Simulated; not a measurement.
# P2Ni2Eu, PBE: a self-consistent calculation at fixed positions

Program: an electronic-structure code (development build), plane waves with its own PAW datasets. The cell is strained, with displaced atoms. It was generated, and needn't be a real material.

## Input

Lengths are in Å, energies in eV and positions fractional. Keys for the starting density, mixing and convergence are left out.

```yaml
crystal:
  lattice:
    - [-0.032154, 3.937289, 0.050617]
    - [3.88946, -0.032154, -0.015239]
    - [1.946975, 1.891713, -4.765576]
  atoms:
    - { symbol: P, position: [0.358618, 0.392652, 0.26668] }
    - { symbol: P, position: [0.689225, 0.593542, 0.757193] }
    - { symbol: Ni, position: [0.742797, 0.201446, 0.488093] }
    - { symbol: Ni, position: [0.227737, 0.801711, 0.500801] }
    - { symbol: Eu, position: [0.062381, 0.025001, 0.944648] }
kpoints:
  mp_grid: { grid: [5, 5, 4], shift: [0.0, 0.0, 0.5] }
magnetization:
  spin_polarized: false
scf:
  occupations: { method: fermi_dirac }
  lower_state_search: "off"
hamiltonian:
  pseudopotentials: { kind: paw }
  xc: pbe
basis:
  ecutwfc: 420
```

## Result

- Free energy: -21954.9848 eV per cell, -4390.9970 eV per atom (its zero depends on the PAW datasets)
- Energy extrapolated to zero smearing: -21954.5760 eV per cell
- Valence electrons: 63
- k-points at the start of the run: 50
- Spin: not polarised

Electrons near each atom are the smooth valence density's integral over a sphere (radii in Å: P 1.39, Ni 1.38, Eu 1.40). The spheres may overlap, only waves up to 11 Å⁻¹ are summed, and the values aren't ionic charges.

| Atom | Electrons |
|---|---|
| P 1 | 5.00 |
| P 2 | 5.09 |
| Ni 3 | 18.17 |
| Ni 4 | 18.35 |
| Eu 5 | 14.90 |

Long-wave Fourier components of the smooth valence density, as the integral over the cell of the density times exp(-iG·r), in electrons:

| h k l | d, Å | Re | Im |
|---|---|---|---|
| 0 0 1 | 4.782 | -19.7 | 3.42 |
| 1 0 0 | 3.673 | 9.34 | -3.81 |
| 0 1 1 | 3.612 | -2.08 | 1.95 |
| 1 0 1 | 3.608 | 6.87 | 0.42 |
| 0 1 0 | 3.593 | 16.2 | -2.02 |
| 1 -1 0 | 2.789 | -13.1 | -5.17 |
| 1 1 1 | 2.744 | -13.3 | -5.22 |
| 1 0 -1 | 2.509 | 5.67 | -5.67 |
| 0 1 2 | 2.474 | 17.9 | 4.39 |
| 0 1 -1 | 2.457 | 1.38 | -3.34 |
| 1 0 2 | 2.447 | 7.64 | 1.86 |
| 1 -1 -1 | 2.434 | 27.8 | -2.58 |
| 1 1 0 | 2.393 | 29.3 | -1.97 |
| 0 0 2 | 2.391 | 27.6 | 6.80 |

This state isn't known to be the ground state. Spin polarisation was switched off, and a magnetic state may lie much lower.
